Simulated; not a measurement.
# Sc2V2O2As, a composed functional: a self-consistent calculation at fixed positions

Program: an electronic-structure code (development build), plane waves with its own PAW datasets. The cell is a crystal's, with a point defect. It was generated, and needn't be a real material.

## Input

Lengths are in Å, energies in eV and positions fractional. Keys for the starting density, mixing and convergence are left out.

```yaml
crystal:
  lattice:
    - [1.823404, 2.94851, -0.021935]
    - [-1.756599, 2.90994, 0.061925]
    - [-0.28051, -1.881718, 11.0747]
  atoms:
    - { symbol: Sc, position: [0.016477, 0.971151, 0.990219] }
    - { symbol: Sc, position: [0.496637, 0.488583, 0.49676] }
    - { symbol: V, position: [0.73334, 0.733819, 0.215721] }
    - { symbol: V, position: [0.283489, 0.242438, 0.789357] }
    - { symbol: O, position: [0.206351, 0.179651, 0.591648] }
    - { symbol: O, position: [0.778282, 0.808374, 0.40085] }
    - { symbol: As, position: [0.388382, 0.375152, 0.149156] }
kpoints:
  mp_grid: { grid: [6, 6, 2], shift: [0.0, 0.0, 0.5] }
magnetization:
  spin_polarized: false
scf:
  occupations: { method: fermi_dirac, width: 0.0655 }
  lower_state_search: "off"
hamiltonian:
  pseudopotentials: { kind: paw }
  xc: { exchange: r2scan, correlation: pbe }
basis:
  ecutwfc: 500
```

## Result

- Free energy: -16118.6437 eV per cell, -2302.6634 eV per atom (its zero depends on the PAW datasets)
- Energy extrapolated to zero smearing: -16118.5876 eV per cell
- Valence electrons: 75
- k-points at the start of the run: 36
- Spin: not polarised

Electrons near each atom are the smooth valence density's integral over a sphere (radii in Å: Sc 1.40, V 1.40, O 0.95, As 1.40). The spheres may overlap, only waves up to 11 Å⁻¹ are summed, and the values aren't ionic charges.

| Atom | Electrons |
|---|---|
| Sc 1 | 9.60 |
| Sc 2 | 9.41 |
| V 3 | 13.08 |
| V 4 | 11.61 |
| O 5 | 5.67 |
| O 6 | 5.70 |
| As 7 | 15.24 |

Long-wave Fourier components of the smooth valence density, as its integral over the cell times exp(-iG·r), in electrons:

| h k l | d, Å | Re | Im |
|---|---|---|---|
| 0 0 1 | 11.078 | 4.67 | -11.6 |
| 0 0 2 | 5.539 | -1.91 | -10.2 |
| 0 0 3 | 3.693 | -20.9 | -1.87 |
| 1 0 0 | 3.061 | -8.40 | -7.05 |
| 1 0 -1 | 3.050 | -10.2 | -10.8 |
| 0 1 0 | 3.022 | -4.06 | -6.25 |
| 0 1 -1 | 2.949 | -9.76 | -10.3 |
| 1 1 -1 | 2.914 | -5.17 | 6.21 |
| 1 1 0 | 2.891 | -10.0 | 9.84 |
| 0 1 1 | 2.884 | 19.3 | 4.55 |
| 1 0 1 | 2.860 | 20.3 | 1.54 |
| 1 0 -2 | 2.833 | 12.0 | -6.51 |
| 0 0 4 | 2.769 | 6.48 | 6.26 |
| 1 1 -2 | 2.750 | 19.2 | -1.16 |

This state isn't known to be the ground state.
